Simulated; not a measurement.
# Te4Pd2, PBE: a self-consistent calculation at fixed positions

Program: an electronic-structure code (development build), plane waves with its own PAW datasets. The cell is a known structure type with other elements put in, at an estimated volume. It was generated, and needn't be a real material.

## Input

Lengths are in Å, energies in eV and positions fractional. Keys for the starting density, mixing and convergence are left out.

```yaml
crystal:
  lattice:
    - [4.143969, 0.0, 0.0]
    - [0.0, 4.143969, 0.0]
    - [0.0, 0.0, 8.355889]
  atoms:
    - { symbol: Te, position: [0.0, 0.0, 0.0] }
    - { symbol: Te, position: [0.5, 0.5, 0.0] }
    - { symbol: Te, position: [0.5, 0.0, 0.66] }
    - { symbol: Te, position: [0.0, 0.5, 0.34] }
    - { symbol: Pd, position: [0.5, 0.0, 0.24] }
    - { symbol: Pd, position: [0.0, 0.5, 0.76] }
kpoints:
  mp_grid: { grid: [4, 4, 2], shift: [0.5, 0.5, 0.0] }
magnetization:
  spin_polarized: false
scf:
  occupations: { method: fermi_dirac }
  lower_state_search: "off"
hamiltonian:
  pseudopotentials: { kind: paw }
  xc: pbe
basis:
  ecutwfc: 420
```

## Result

- Free energy: -41864.0051 eV per cell, -6977.3342 eV per atom (its zero depends on the PAW datasets)
- Energy extrapolated to zero smearing: -41863.9560 eV per cell
- Valence electrons: 100
- k-points at the start of the run: 6
- Spin: not polarised

Electrons near each atom are the smooth valence density's integral over a sphere (radii in Å: Te 1.40, Pd 1.40). The spheres may overlap, only waves up to 11 Å⁻¹ are summed, and the values aren't ionic charges.

| Atom | Electrons |
|---|---|
| Te 1 | 14.13 |
| Te 2 | 14.13 |
| Te 3 | 13.92 |
| Te 4 | 13.92 |
| Pd 5 | 17.17 |
| Pd 6 | 17.17 |

Long-wave Fourier components of the smooth valence density, as its integral over the cell times exp(-iG·r), in electrons:

| h k l | d, Å | Re | Im |
|---|---|---|---|
| 0 0 1 | 8.356 | 15.6 | 0.00 |
| 0 0 2 | 4.178 | -14.8 | 0.00 |
| 0 1 1 | 3.712 | 0.00 | -8.22 |
| 0 1 -1 | 3.712 | 0.00 | 8.22 |
| 1 0 1 | 3.712 | 0.00 | 8.22 |
| 1 0 -1 | 3.712 | 0.00 | -8.22 |
| 0 1 2 | 2.942 | 0.00 | -19.6 |
| 0 1 -2 | 2.942 | 0.00 | 19.6 |
| 1 0 2 | 2.942 | 0.00 | 19.6 |
| 1 0 -2 | 2.942 | 0.00 | -19.6 |
| 1 1 0 | 2.930 | -22.9 | 0.00 |
| 1 -1 0 | 2.930 | -22.9 | 0.00 |
| 0 0 3 | 2.785 | 30.5 | 0.00 |
| 1 1 1 | 2.765 | 25.2 | 0.00 |

This state isn't known to be the ground state.
